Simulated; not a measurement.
# Cl2N2Ce2, a composed functional: a self-consistent calculation at fixed positions

Program: an electronic-structure code (development build), plane waves with its own PAW datasets. The cell is a known structure type with other elements put in, then strained and with its atoms displaced. It was generated, and needn't be a real material.

## Input

Lengths are in Å, energies in eV and positions fractional. Keys for the starting density, mixing and convergence are left out.

```yaml
crystal:
  lattice:
    - [2.046231, 3.461135, -0.083723]
    - [-1.855384, 3.350949, 0.078622]
    - [-0.479131, -2.278233, 10.332144]
  atoms:
    - { symbol: Cl, position: [0.38141, 0.420188, 0.156246], spin: 0.0 }
    - { symbol: Cl, position: [0.650942, 0.620988, 0.850985], spin: 0.0 }
    - { symbol: "N", position: [0.217919, 0.200665, 0.605154], spin: 0.0 }
    - { symbol: "N", position: [0.800497, 0.772791, 0.386811], spin: 0.0 }
    - { symbol: Ce, position: [0.101512, 0.112781, 0.367048], spin: 1.0 }
    - { symbol: Ce, position: [0.893783, 0.858187, 0.638935], spin: 1.0 }
kpoints:
  mp_grid: { grid: [3, 3, 1], shift: [0, 0, 0] }
magnetization:
  spin_polarized: true
scf:
  occupations: { method: gaussian, width: 0.0386 }
hamiltonian:
  pseudopotentials: { kind: paw }
  xc: { exchange: pbe, correlation: pbe, exx: { coeff: 0.2 } }
basis:
  ecutwfc: 420
```

## Result

The hybrid ran on the mesh above. Its free energy and density were then corrected to a 5×5×2 mesh, by adding the change that a PBE run showed between the two meshes.

- Free energy: -16092.0488 eV per cell, -2682.0081 eV per atom (its zero depends on the PAW datasets)
- Valence electrons: 48
- k-points at the start of the run: 5
- Spin: collinear, with every site's spin moment under 0.01 μB

Electrons near each atom are the smooth valence density's integral over a sphere (radii in Å: Cl 1.28, N 1.02, Ce 1.40). The spheres may overlap, only waves up to 11 Å⁻¹ are summed, and the values aren't ionic charges.

| Atom | Electrons |
|---|---|
| Cl 1 | 6.15 |
| Cl 2 | 6.13 |
| N 3 | 4.91 |
| N 4 | 4.90 |
| Ce 5 | 9.38 |
| Ce 6 | 9.31 |

Long-wave Fourier components of the smooth valence density, as its integral over the cell times exp(-iG·r), in electrons:

| h k l | d, Å | Re | Im |
|---|---|---|---|
| 0 0 1 | 10.304 | -14.0 | -0.13 |
| 0 0 2 | 5.152 | -4.20 | 0.35 |
| 0 0 3 | 3.435 | 4.64 | 0.27 |
| 1 0 -1 | 3.429 | -5.18 | 0.36 |
| 1 0 0 | 3.412 | 5.20 | 0.54 |
| 1 1 -1 | 3.381 | 4.09 | 2.21 |
| 1 1 0 | 3.324 | -4.88 | -0.22 |
| 0 1 0 | 3.302 | 2.55 | 1.62 |
| 0 1 -1 | 3.179 | -4.92 | -0.29 |
| 1 0 -2 | 3.116 | 7.55 | -1.56 |
| 0 1 1 | 3.112 | -13.1 | 0.70 |
| 1 1 -2 | 3.111 | -14.4 | -0.10 |
| 1 0 1 | 3.077 | -13.4 | 0.83 |
| 1 1 1 | 2.983 | 5.63 | -1.86 |

This state isn't known to be the ground state. An open f shell has many self-consistent states, and a run often ends in a higher one.
